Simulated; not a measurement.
# EuB6, PBE +U: a self-consistent calculation at fixed positions

Program: an electronic-structure code (development build), plane waves with its own PAW datasets. The cell matches entry 1008905 of the Crystallography Open Database, at 1.019 times its volume per atom.

## Input

Lengths are in Å, energies in eV and positions fractional. Keys for the starting density, mixing and convergence are left out.

```yaml
crystal:
  lattice:
    - [4.21679428, 0.0, 0.0]
    - [0.0, 4.21679428, 0.0]
    - [0.0, 0.0, 4.21679428]
  atoms:
    - { symbol: Eu, position: [0.0, 0.0, 0.0] }
    - { symbol: B, position: [0.2043, 0.5, 0.5] }
    - { symbol: B, position: [0.5, 0.2043, 0.5] }
    - { symbol: B, position: [0.7957, 0.5, 0.5] }
    - { symbol: B, position: [0.5, 0.7957, 0.5] }
    - { symbol: B, position: [0.5, 0.5, 0.2043] }
    - { symbol: B, position: [0.5, 0.5, 0.7957] }
kpoints:
  mp_grid: { grid: [4, 4, 4], shift: [0.5, 0.5, 0.5] }
magnetization:
  spin_polarized: true
scf:
  occupations: { method: fermi_dirac }
hamiltonian:
  pseudopotentials: { kind: paw }
  xc: pbe
  hubbard:
    projectors: all-electron-ortho-atomic
    sites: [{ species: Eu, l: f, u_eff: 4.31 }]
basis:
  ecutwfc: 420
```

## Result

- Free energy: -9704.9546 eV per cell, -1386.4221 eV per atom (its zero depends on the PAW datasets)
- Energy extrapolated to zero smearing: -9704.9537 eV per cell
- Valence electrons: 35
- k-points at the start of the run: 4
- Spin: collinear
- Total spin moment of the cell: about 7.0 μB

Electrons near each atom are the smooth valence density's integral over a sphere (radii in Å: Eu 1.40, B 1.15). The spheres may overlap, only waves up to 11 Å⁻¹ are summed, and the values aren't ionic charges. The spin moments are the program's own, from other spheres that don't overlap.

| Atom | Electrons | Spin moment, μB |
|---|---|---|
| Eu 1 | 14.81 | 6.87 |
| B 2 | 3.49 | 0.00 |
| B 3 | 3.49 | 0.00 |
| B 4 | 3.49 | 0.00 |
| B 5 | 3.49 | 0.00 |
| B 6 | 3.49 | 0.00 |
| B 7 | 3.49 | 0.00 |

Eigenvalues of the Hubbard occupation matrices (spin up; spin down):

- Eu 1 4f: 0.99 0.99 0.99 0.99 0.99 0.99 1.00; 0.00 0.00 0.00 0.00 0.00 0.00 0.00

Long-wave Fourier components of the smooth valence density, as its integral over the cell times exp(-iG·r), in electrons:

| h k l | d, Å | Re | Im |
|---|---|---|---|
| 0 0 1 | 4.217 | 5.25 | 0.00 |
| 0 1 0 | 4.217 | 5.25 | 0.00 |
| 1 0 0 | 4.217 | 5.25 | 0.00 |
| 0 1 1 | 2.982 | 10.9 | 0.00 |
| 0 1 -1 | 2.982 | 10.9 | 0.00 |
| 1 0 1 | 2.982 | 10.9 | 0.00 |
| 1 0 -1 | 2.982 | 10.9 | 0.00 |
| 1 1 0 | 2.982 | 10.9 | 0.00 |
| 1 -1 0 | 2.982 | 10.9 | 0.00 |
| 1 1 1 | 2.435 | 9.67 | 0.00 |
| 1 1 -1 | 2.435 | 9.67 | 0.00 |
| 1 -1 1 | 2.435 | 9.67 | 0.00 |
| 1 -1 -1 | 2.435 | 9.67 | 0.00 |
| 0 0 2 | 2.108 | 8.04 | 0.00 |

This state isn't known to be the ground state.
